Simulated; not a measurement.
# Ca3C6Li2H2, r2SCAN: a self-consistent calculation at fixed positions

Program: an electronic-structure code (development build), plane waves with its own PAW datasets. The cell is a crystal's, with a point defect. It was generated, and needn't be a real material.

## Input

Lengths are in Å, energies in eV and positions fractional. Keys for the starting density, mixing and convergence are left out.

```yaml
crystal:
  lattice:
    - [6.721208, -0.000111, 0.004071]
    - [-0.000111, 6.685006, 0.000312]
    - [0.002238, 0.000172, 3.701493]
  atoms:
    - { symbol: Ca, position: [0.195206, 0.677909, 0.494369] }
    - { symbol: Ca, position: [0.822613, 0.333653, 0.506339] }
    - { symbol: Ca, position: [0.698935, 0.808281, 0.469513] }
    - { symbol: C, position: [0.623833, 0.161773, 0.989105] }
    - { symbol: C, position: [0.860345, 0.64371, 0.96345] }
    - { symbol: C, position: [0.377461, 0.85611, 0.023155] }
    - { symbol: C, position: [0.159281, 0.363969, 0.002625] }
    - { symbol: C, position: [0.995369, 0.48957, 0.969636] }
    - { symbol: C, position: [0.473015, 0.989087, 0.054587] }
    - { symbol: Li, position: [0.006857, 0.012977, 0.989621] }
    - { symbol: Li, position: [0.5137, 0.474814, 0.972124] }
    - { symbol: H, position: [0.987417, 0.013719, 0.532694] }
    - { symbol: H, position: [0.506543, 0.501423, 0.477543] }
kpoints:
  mp_grid: { grid: [3, 3, 5], shift: [0.0, 0.0, 0.0] }
magnetization:
  spin_polarized: false
scf:
  occupations: { method: fermi_dirac, width: 0.0444 }
  lower_state_search: "off"
hamiltonian:
  pseudopotentials: { kind: paw }
  xc: r2scan
basis:
  ecutwfc: 500
```

## Result

- Free energy: -7414.0521 eV per cell, -570.3117 eV per atom (its zero depends on the PAW datasets)
- Energy extrapolated to zero smearing: -7414.0277 eV per cell
- Valence electrons: 62
- k-points at the start of the run: 23
- Spin: not polarised

Electrons near each atom are the smooth valence density's integral over a sphere (radii in Å: Ca 1.40, C 1.06, Li 1.40, H 0.66). The spheres may overlap, only waves up to 11 Å⁻¹ are summed, and the values aren't ionic charges.

| Atom | Electrons |
|---|---|
| Ca 1 | 8.52 |
| Ca 2 | 8.62 |
| Ca 3 | 8.61 |
| C 4 | 3.63 |
| C 5 | 4.09 |
| C 6 | 4.70 |
| C 7 | 3.85 |
| C 8 | 4.58 |
| C 9 | 4.82 |
| Li 10 | 2.78 |
| Li 11 | 2.93 |
| H 12 | 0.67 |
| H 13 | 0.67 |

Long-wave Fourier components of the smooth valence density, as its integral over the cell times exp(-iG·r), in electrons:

| h k l | d, Å | Re | Im |
|---|---|---|---|
| 1 0 0 | 6.721 | 3.06 | 7.22 |
| 0 1 0 | 6.685 | -5.46 | 7.39 |
| 1 -1 0 | 4.740 | -13.7 | 4.06 |
| 1 1 0 | 4.740 | -3.35 | -1.30 |
| 0 0 1 | 3.701 | -0.34 | -0.66 |
| 2 0 0 | 3.361 | -4.64 | -1.72 |
| 0 2 0 | 3.342 | -3.92 | 5.68 |
| 1 0 1 | 3.244 | -3.75 | -3.62 |
| 1 0 -1 | 3.241 | -2.86 | -8.22 |
| 0 1 1 | 3.238 | 4.71 | -8.18 |
| 0 1 -1 | 3.238 | 1.51 | -3.87 |
| 2 -1 0 | 3.003 | 0.16 | 4.58 |
| 2 1 0 | 3.002 | 5.54 | -5.69 |
| 1 -2 0 | 2.993 | 4.90 | -1.77 |

This state isn't known to be the ground state.
